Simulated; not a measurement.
# InAg2Y, r2SCAN: a self-consistent calculation at fixed positions

Program: an electronic-structure code (development build), plane waves with its own PAW datasets. The cell is a known structure type with other elements put in, at an estimated volume. It was generated, and needn't be a real material.

## Input

Lengths are in Å, energies in eV and positions fractional. Keys for the starting density, mixing and convergence are left out.

```yaml
crystal:
  lattice:
    - [0.0, 3.510294, 3.510294]
    - [3.510294, 0.0, 3.510294]
    - [3.510294, 3.510294, 0.0]
  atoms:
    - { symbol: In, position: [0.0, 0.0, 0.0] }
    - { symbol: Ag, position: [0.25, 0.25, 0.25] }
    - { symbol: Ag, position: [0.75, 0.75, 0.75] }
    - { symbol: "Y", position: [0.5, 0.5, 0.5] }
kpoints:
  mp_grid: { grid: [5, 5, 5], shift: [0.0, 0.0, 0.0] }
magnetization:
  spin_polarized: false
scf:
  occupations: { method: methfessel_paxton, width: 0.0195 }
  lower_state_search: "off"
hamiltonian:
  pseudopotentials: { kind: paw }
  xc: r2scan
basis:
  ecutwfc: 500
```

## Result

- Free energy: -24681.0600 eV per cell, -6170.2650 eV per atom (its zero depends on the PAW datasets)
- Energy extrapolated to zero smearing: -24681.0598 eV per cell
- Valence electrons: 62
- k-points at the start of the run: 10
- Spin: not polarised

Electrons near each atom are the smooth valence density's integral over a sphere (radii in Å: In 1.40, Ag 1.40, Y 1.40). The spheres may overlap, only waves up to 11 Å⁻¹ are summed, and the values aren't ionic charges.

| Atom | Electrons |
|---|---|
| In 1 | 11.46 |
| Ag 2 | 18.13 |
| Ag 3 | 18.13 |
| Y 4 | 8.82 |

Long-wave Fourier components of the smooth valence density, as the integral over the cell of the density times exp(-iG·r), in electrons:

| h k l | d, Å | Re | Im |
|---|---|---|---|
| 0 0 1 | 4.053 | 2.50 | 0.00 |
| 0 1 0 | 4.053 | 2.50 | 0.00 |
| 1 0 0 | 4.053 | 2.50 | 0.00 |
| 1 1 1 | 4.053 | 2.50 | 0.00 |
| 0 1 1 | 3.510 | -13.3 | 0.00 |
| 1 0 1 | 3.510 | -13.3 | 0.00 |
| 1 1 0 | 3.510 | -13.3 | 0.00 |
| 0 1 -1 | 2.482 | 31.7 | 0.00 |
| 1 0 -1 | 2.482 | 31.7 | 0.00 |
| 1 1 2 | 2.482 | 31.7 | 0.00 |
| 1 2 1 | 2.482 | 31.7 | 0.00 |
| 1 -1 0 | 2.482 | 31.7 | 0.00 |
| 2 1 1 | 2.482 | 31.7 | 0.00 |
| 1 2 2 | 2.117 | 1.93 | 0.00 |

This state isn't known to be the ground state.
